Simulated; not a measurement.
# Y2Si2O7, BLYP: a self-consistent calculation at fixed positions

Program: an electronic-structure code (development build), plane waves with its own PAW datasets. The cell matches entry 2013550 of the Crystallography Open Database, at 1.005 times its volume per atom.

## Input

Lengths are in Å, energies in eV and positions fractional. Keys for the starting density, mixing and convergence are left out.

```yaml
crystal:
  lattice:
    - [3.438705, 4.486487, 0.0]
    - [3.438705, -4.486487, 0.0]
    - [0.959915, 0.0, -4.625504]
  atoms:
    - { symbol: "Y", position: [0.30629, 0.69371, 0.0] }
    - { symbol: "Y", position: [0.69371, 0.30629, 0.0] }
    - { symbol: Si, position: [0.21793, 0.21793, 0.58666] }
    - { symbol: Si, position: [0.78207, 0.78207, 0.41334] }
    - { symbol: O, position: [0.0, 0.0, 0.5] }
    - { symbol: O, position: [0.3796, 0.3796, 0.2845] }
    - { symbol: O, position: [0.6204, 0.6204, 0.7155] }
    - { symbol: O, position: [0.38517, 0.08623, 0.7777] }
    - { symbol: O, position: [0.91377, 0.61483, 0.2223] }
    - { symbol: O, position: [0.61483, 0.91377, 0.2223] }
    - { symbol: O, position: [0.08623, 0.38517, 0.7777] }
kpoints:
  mp_grid: { grid: [4, 4, 4], shift: [0.5, 0.5, 0.5] }
magnetization:
  spin_polarized: false
scf:
  occupations: { method: methfessel_paxton, width: 0.0682 }
  lower_state_search: "off"
hamiltonian:
  pseudopotentials: { kind: paw }
  xc: blyp
total_charge: -1
basis:
  ecutwfc: 420
```

## Result

- Free energy: -12994.1151 eV per cell, -1181.2832 eV per atom (its zero depends on the PAW datasets)
- Energy extrapolated to zero smearing: -12994.1145 eV per cell
- Valence electrons: 73
- k-points at the start of the run: 20
- Spin: not polarised

Electrons near each atom are the smooth valence density's integral over a sphere (radii in Å: Y 1.40, Si 1.40, O 0.95). The spheres may overlap, only waves up to 11 Å⁻¹ are summed, and the values aren't ionic charges.

| Atom | Electrons |
|---|---|
| Y 1 | 9.15 |
| Y 2 | 9.15 |
| Si 3 | 7.24 |
| Si 4 | 7.24 |
| O 5 | 6.01 |
| O 6 | 5.92 |
| O 7 | 5.92 |
| O 8 | 5.90 |
| O 9 | 5.90 |
| O 10 | 5.90 |
| O 11 | 5.90 |

Long-wave Fourier components of the smooth valence density, as its integral over the cell times exp(-iG·r), in electrons:

| h k l | d, Å | Re | Im |
|---|---|---|---|
| 0 1 0 | 5.386 | -6.18 | 0.00 |
| 1 0 0 | 5.386 | -6.18 | 0.00 |
| 0 0 1 | 4.625 | 7.63 | 0.00 |
| 1 -1 0 | 4.487 | 2.27 | 0.00 |
| 0 1 1 | 3.830 | -1.82 | 0.00 |
| 1 0 1 | 3.830 | -1.82 | 0.00 |
| 1 1 0 | 3.367 | -4.11 | 0.00 |
| 0 1 -1 | 3.257 | -13.3 | 0.00 |
| 1 0 -1 | 3.257 | -13.3 | 0.00 |
| 1 -1 1 | 3.220 | -18.3 | 0.00 |
| 1 -1 -1 | 3.220 | -18.3 | 0.00 |
| 1 1 1 | 3.031 | 17.0 | 0.00 |
| 1 -2 0 | 2.733 | 5.27 | 0.00 |
| 2 -1 0 | 2.733 | 5.27 | 0.00 |

This state isn't known to be the ground state.
